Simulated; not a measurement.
# Br2Yb2O2, PBE: a self-consistent calculation at fixed positions

Program: an electronic-structure code (development build), plane waves with its own PAW datasets. The cell is strained, with displaced atoms. It was generated, and needn't be a real material.

## Input

Lengths are in Å, energies in eV and positions fractional. Keys for the starting density, mixing and convergence are left out.

```yaml
crystal:
  lattice:
    - [3.901616, 0.050338, 0.005417]
    - [0.050338, 3.83117, -0.102774]
    - [0.011892, -0.225631, 8.497459]
  atoms:
    - { symbol: Br, position: [0.970492, 0.565475, 0.667406] }
    - { symbol: Br, position: [0.437495, 0.027034, 0.321565] }
    - { symbol: Yb, position: [0.012903, 0.480572, 0.120055], spin: 1, spin_axis: [0.44799, -0.01795, 0.89386] }
    - { symbol: Yb, position: [0.415595, 0.93358, 0.901998], spin: 1, spin_axis: [0.44636, 0.02954, -0.89437] }
    - { symbol: O, position: [0.980378, 0.024083, 0.014273] }
    - { symbol: O, position: [0.480327, 0.451731, 0.012516] }
kpoints:
  mp_grid: { grid: [5, 5, 2], shift: [0.0, 0.5, 0.0] }
magnetization:
  noncollinear: true
  spin_orbit: false
scf:
  occupations: { method: fermi_dirac }
hamiltonian:
  pseudopotentials: { kind: paw }
  xc: pbe
basis:
  ecutwfc: 420
```

## Result

- Free energy: -34299.2000 eV per cell, -5716.5333 eV per atom (its zero depends on the PAW datasets)
- Energy extrapolated to zero smearing: -34299.0206 eV per cell
- Valence electrons: 74
- k-points at the start of the run: 26
- Spin: spinor wavefunctions
- Total spin moment of the cell: about (1.9, 0.0, 0.3) μB

Electrons near each atom are the smooth valence density's integral over a sphere (radii in Å: Br 1.40, Yb 1.40, O 0.95). The spheres may overlap, only waves up to 11 Å⁻¹ are summed, and the values aren't ionic charges. The spin moments are the program's own, under a smooth weight round each atom that overlaps its neighbours', so an atom can show some of a neighbour's spin and they needn't add up to the total.

| Atom | Electrons | Spin moment (x, y, z), μB |
|---|---|---|
| Br 1 | 6.03 | 0.07, 0.00, 0.01 |
| Br 2 | 6.06 | 0.06, 0.00, 0.01 |
| Yb 3 | 22.50 | 0.73, 0.01, 0.11 |
| Yb 4 | 22.40 | 0.71, 0.01, 0.11 |
| O 5 | 5.88 | 0.16, 0.00, 0.03 |
| O 6 | 5.82 | 0.14, 0.00, 0.02 |

Long-wave Fourier components of the smooth valence density, as the integral over the cell of the density times exp(-iG·r), in electrons:

| h k l | d, Å | Re | Im |
|---|---|---|---|
| 0 0 1 | 8.488 | 40.5 | -3.60 |
| 0 0 2 | 4.244 | 13.0 | -3.24 |
| 1 0 0 | 3.901 | 2.74 | -11.8 |
| 0 1 0 | 3.826 | -0.97 | 3.91 |
| 0 1 -1 | 3.560 | 8.43 | -13.5 |
| 1 0 1 | 3.550 | 2.37 | -22.9 |
| 1 0 -1 | 3.539 | -2.21 | 6.56 |
| 0 1 1 | 3.420 | -6.94 | 16.7 |
| 0 1 -2 | 2.920 | 10.8 | -34.2 |
| 1 0 2 | 2.877 | 4.09 | -35.5 |
| 1 0 -2 | 2.866 | -10.9 | 30.6 |
| 0 0 3 | 2.829 | -0.96 | 1.38 |
| 0 1 2 | 2.769 | -3.46 | 32.3 |
| 1 1 0 | 2.768 | -21.0 | -11.6 |

This state isn't known to be the ground state.
